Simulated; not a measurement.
# Ag4Si2InAl, a composed functional: a self-consistent calculation at fixed positions

Program: an electronic-structure code (development build), plane waves with its own PAW datasets. The cell is a crystal's, with a point defect. It was generated, and needn't be a real material.

## Input

Lengths are in Å, energies in eV and positions fractional. Keys for the starting density, mixing and convergence are left out.

```yaml
crystal:
  lattice:
    - [-3.27808, 0.128539, 3.215235]
    - [3.232415, 0.134897, 3.16957]
    - [0.006357, 6.599409, 0.263436]
  atoms:
    - { symbol: Ag, position: [0.012626, 0.508395, 0.261991] }
    - { symbol: Ag, position: [0.477653, 0.970139, 0.764914] }
    - { symbol: Ag, position: [0.040934, 0.507532, 0.738785] }
    - { symbol: Ag, position: [0.498346, 0.003713, 0.230358] }
    - { symbol: Si, position: [0.938843, 0.995432, 0.001212] }
    - { symbol: Si, position: [0.523263, 0.521444, 0.463929] }
    - { symbol: In, position: [0.000176, 0.96505, 0.531684] }
    - { symbol: Al, position: [0.50658, 0.522348, 0.001952] }
kpoints:
  mp_grid: { grid: [4, 4, 3], shift: [0.0, 0.5, 0.0] }
magnetization:
  spin_polarized: false
scf:
  occupations: { method: methfessel_paxton, width: 0.023 }
  lower_state_search: "off"
hamiltonian:
  pseudopotentials: { kind: paw }
  xc: { exchange: { rpbe: 0.64, slater: 0.36 }, correlation: pbe }
basis:
  ecutwfc: 420
```

## Result

- Free energy: -37416.8034 eV per cell, -4677.1004 eV per atom (its zero depends on the PAW datasets)
- Energy extrapolated to zero smearing: -37416.8035 eV per cell
- Valence electrons: 100
- k-points at the start of the run: 24
- Spin: not polarised

Electrons near each atom are the smooth valence density's integral over a sphere (radii in Å: Ag 1.40, Si 1.40, In 1.40, Al 1.40). The spheres may overlap, only waves up to 11 Å⁻¹ are summed, and the values aren't ionic charges.

| Atom | Electrons |
|---|---|
| Ag 1 | 18.18 |
| Ag 2 | 18.20 |
| Ag 3 | 18.23 |
| Ag 4 | 18.23 |
| Si 5 | 3.17 |
| Si 6 | 3.15 |
| In 7 | 11.67 |
| Al 8 | 2.05 |

Long-wave Fourier components of the smooth valence density, as its integral over the cell times exp(-iG·r), in electrons:

| h k l | d, Å | Re | Im |
|---|---|---|---|
| 0 0 1 | 6.583 | -7.71 | 1.58 |
| 1 0 0 | 4.585 | 7.98 | -6.38 |
| 0 1 0 | 4.520 | 8.03 | 6.87 |
| 1 0 1 | 3.866 | -7.30 | 2.48 |
| 0 1 1 | 3.834 | -4.21 | 0.08 |
| 1 0 -1 | 3.667 | -16.0 | -1.22 |
| 0 1 -1 | 3.627 | 2.33 | -3.63 |
| 0 0 2 | 3.292 | -42.0 | -3.28 |
| 1 -1 0 | 3.255 | -41.9 | 2.07 |
| 1 1 0 | 3.184 | -40.5 | 3.38 |
| 1 1 1 | 2.962 | -5.92 | 0.55 |
| 1 -1 -1 | 2.921 | -4.66 | 0.36 |
| 1 -1 1 | 2.914 | -10.5 | 3.19 |
| 1 1 -1 | 2.780 | -8.90 | -3.95 |

This state isn't known to be the ground state.
